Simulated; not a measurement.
# Pb4Ni3O8I, RPBE: a self-consistent calculation at fixed positions

Program: an electronic-structure code (development build), plane waves with its own PAW datasets. The cell is a known structure type with other elements put in, at an estimated volume. It was generated, and needn't be a real material.

## Input

Lengths are in Å, energies in eV and positions fractional. Keys for the starting density, mixing and convergence are left out.

```yaml
crystal:
  lattice:
    - [3.98426336, 0.0, 0.0]
    - [0.0, 3.98426336, 0.0]
    - [0.0, 0.0, 15.5609892]
  atoms:
    - { symbol: Pb, position: [0.0, 0.0, 0.0] }
    - { symbol: Pb, position: [0.0, 0.0, 0.237] }
    - { symbol: Pb, position: [0.0, 0.0, 0.501] }
    - { symbol: Pb, position: [0.0, 0.0, 0.745] }
    - { symbol: Ni, position: [0.5, 0.5, 0.363] }
    - { symbol: Ni, position: [0.5, 0.5, 0.619] }
    - { symbol: Ni, position: [0.5, 0.5, 0.87] }
    - { symbol: O, position: [0.5, 0.0, 0.339] }
    - { symbol: O, position: [0.0, 0.5, 0.339] }
    - { symbol: O, position: [0.5, 0.5, 0.478] }
    - { symbol: O, position: [0.5, 0.0, 0.607] }
    - { symbol: O, position: [0.0, 0.5, 0.607] }
    - { symbol: O, position: [0.5, 0.5, 0.747] }
    - { symbol: O, position: [0.5, 0.0, 0.915] }
    - { symbol: O, position: [0.0, 0.5, 0.915] }
    - { symbol: I, position: [0.5, 0.5, 0.121] }
kpoints:
  mp_grid: { grid: [5, 5, 2], shift: [0.5, 0.5, 0.5] }
magnetization:
  spin_polarized: false
scf:
  occupations: { method: fermi_dirac, width: 0.1413 }
  lower_state_search: "off"
hamiltonian:
  pseudopotentials: { kind: paw }
  xc: rpbe
basis:
  ecutwfc: 420
```

## Result

- Free energy: -77288.2227 eV per cell, -4830.5139 eV per atom (its zero depends on the PAW datasets)
- Energy extrapolated to zero smearing: -77287.8606 eV per cell
- Valence electrons: 175
- k-points at the start of the run: 6
- Spin: not polarised

Electrons near each atom are the smooth valence density's integral over a sphere (radii in Å: Pb 1.40, Ni 1.38, O 0.95, I 1.40). The spheres may overlap, only waves up to 11 Å⁻¹ are summed, and the values aren't ionic charges.

| Atom | Electrons |
|---|---|
| Pb 1 | 11.94 |
| Pb 2 | 11.85 |
| Pb 3 | 11.75 |
| Pb 4 | 11.67 |
| Ni 5 | 17.97 |
| Ni 6 | 17.83 |
| Ni 7 | 17.55 |
| O 8 | 5.55 |
| O 9 | 5.55 |
| O 10 | 5.57 |
| O 11 | 5.58 |
| O 12 | 5.58 |
| O 13 | 5.57 |
| O 14 | 5.56 |
| O 15 | 5.56 |
| I 16 | 15.19 |

Long-wave Fourier components of the smooth valence density, as its integral over the cell times exp(-iG·r), in electrons:

| h k l | d, Å | Re | Im |
|---|---|---|---|
| 0 0 1 | 15.561 | -11.1 | 8.72 |
| 0 0 2 | 7.780 | 1.61 | 9.02 |
| 0 0 3 | 5.187 | 11.1 | 15.6 |
| 0 1 0 | 3.984 | -29.9 | 0.00 |
| 1 0 0 | 3.984 | -29.9 | 0.00 |
| 0 0 4 | 3.890 | -30.9 | -6.62 |
| 0 1 1 | 3.860 | 7.16 | -5.73 |
| 0 1 -1 | 3.860 | 7.16 | 5.73 |
| 1 0 1 | 3.860 | 7.16 | -5.73 |
| 1 0 -1 | 3.860 | 7.16 | 5.73 |
| 0 1 2 | 3.546 | 1.81 | -6.01 |
| 0 1 -2 | 3.546 | 1.81 | 6.01 |
| 1 0 2 | 3.546 | 1.81 | -6.01 |
| 1 0 -2 | 3.546 | 1.81 | 6.01 |

This state isn't known to be the ground state.
